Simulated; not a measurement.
# B2N3Ce3Ni2, PBE: a self-consistent calculation at fixed positions

Program: an electronic-structure code (development build), plane waves with its own PAW datasets. The cell is strained, with displaced atoms. It was generated, and needn't be a real material.

## Input

Lengths are in Å, energies in eV and positions fractional. Keys for the starting density, mixing and convergence are left out.

```yaml
crystal:
  lattice:
    - [0.04269, 3.512359, -0.021324]
    - [3.696708, 0.04269, 0.051711]
    - [1.723282, 1.837904, -10.336756]
  atoms:
    - { symbol: B, position: [0.20194, 0.193927, 0.604617] }
    - { symbol: B, position: [0.7947, 0.808274, 0.395448] }
    - { symbol: "N", position: [0.103701, 0.104741, 0.774372] }
    - { symbol: "N", position: [0.898992, 0.892333, 0.232033] }
    - { symbol: Ce, position: [0.357232, 0.375494, 0.257044] }
    - { symbol: Ce, position: [0.635899, 0.628478, 0.746558] }
    - { symbol: "N", position: [0.502662, 0.507015, 0.996483] }
    - { symbol: Ce, position: [0.004823, 0.000459, 0.00095] }
    - { symbol: Ni, position: [0.246056, 0.74415, 0.496334] }
    - { symbol: Ni, position: [0.742148, 0.262278, 0.504039] }
kpoints:
  mp_grid: { grid: [5, 5, 2], shift: [0.0, 0.0, 0.0] }
magnetization:
  spin_polarized: false
scf:
  occupations: { method: fermi_dirac }
  lower_state_search: "off"
hamiltonian:
  pseudopotentials: { kind: paw }
  xc: pbe
basis:
  ecutwfc: 420
```

## Result

- Free energy: -32880.3117 eV per cell, -3288.0312 eV per atom (its zero depends on the PAW datasets)
- Energy extrapolated to zero smearing: -32880.1033 eV per cell
- Valence electrons: 93
- k-points at the start of the run: 26
- Spin: not polarised

Electrons near each atom are the smooth valence density's integral over a sphere (radii in Å: B 1.15, N 1.02, Ce 1.40, Ni 1.38). The spheres may overlap, only waves up to 11 Å⁻¹ are summed, and the values aren't ionic charges.

| Atom | Electrons |
|---|---|
| B 1 | 2.96 |
| B 2 | 3.04 |
| N 3 | 4.86 |
| N 4 | 4.88 |
| Ce 5 | 9.41 |
| Ce 6 | 9.41 |
| N 7 | 4.73 |
| Ce 8 | 9.46 |
| Ni 9 | 18.19 |
| Ni 10 | 18.20 |

Long-wave Fourier components of the smooth valence density, as its integral over the cell times exp(-iG·r), in electrons:

| h k l | d, Å | Re | Im |
|---|---|---|---|
| 0 0 1 | 10.348 | -23.1 | 0.07 |
| 0 0 2 | 5.174 | 21.2 | 0.76 |
| 0 1 0 | 3.655 | -0.70 | 0.35 |
| 0 1 1 | 3.620 | 2.78 | 0.12 |
| 1 0 1 | 3.469 | -0.51 | -0.47 |
| 1 0 0 | 3.455 | 1.22 | -0.32 |
| 0 0 3 | 3.449 | -19.9 | 0.41 |
| 0 1 -1 | 3.296 | 4.00 | 0.14 |
| 0 1 2 | 3.219 | -0.58 | -0.13 |
| 1 0 2 | 3.145 | 2.40 | -0.09 |
| 1 0 -1 | 3.114 | 4.32 | 0.25 |
| 0 1 -2 | 2.796 | 2.14 | 0.07 |
| 0 1 3 | 2.718 | 5.51 | -0.18 |
| 1 0 3 | 2.694 | 1.00 | -0.05 |

This state isn't known to be the ground state.
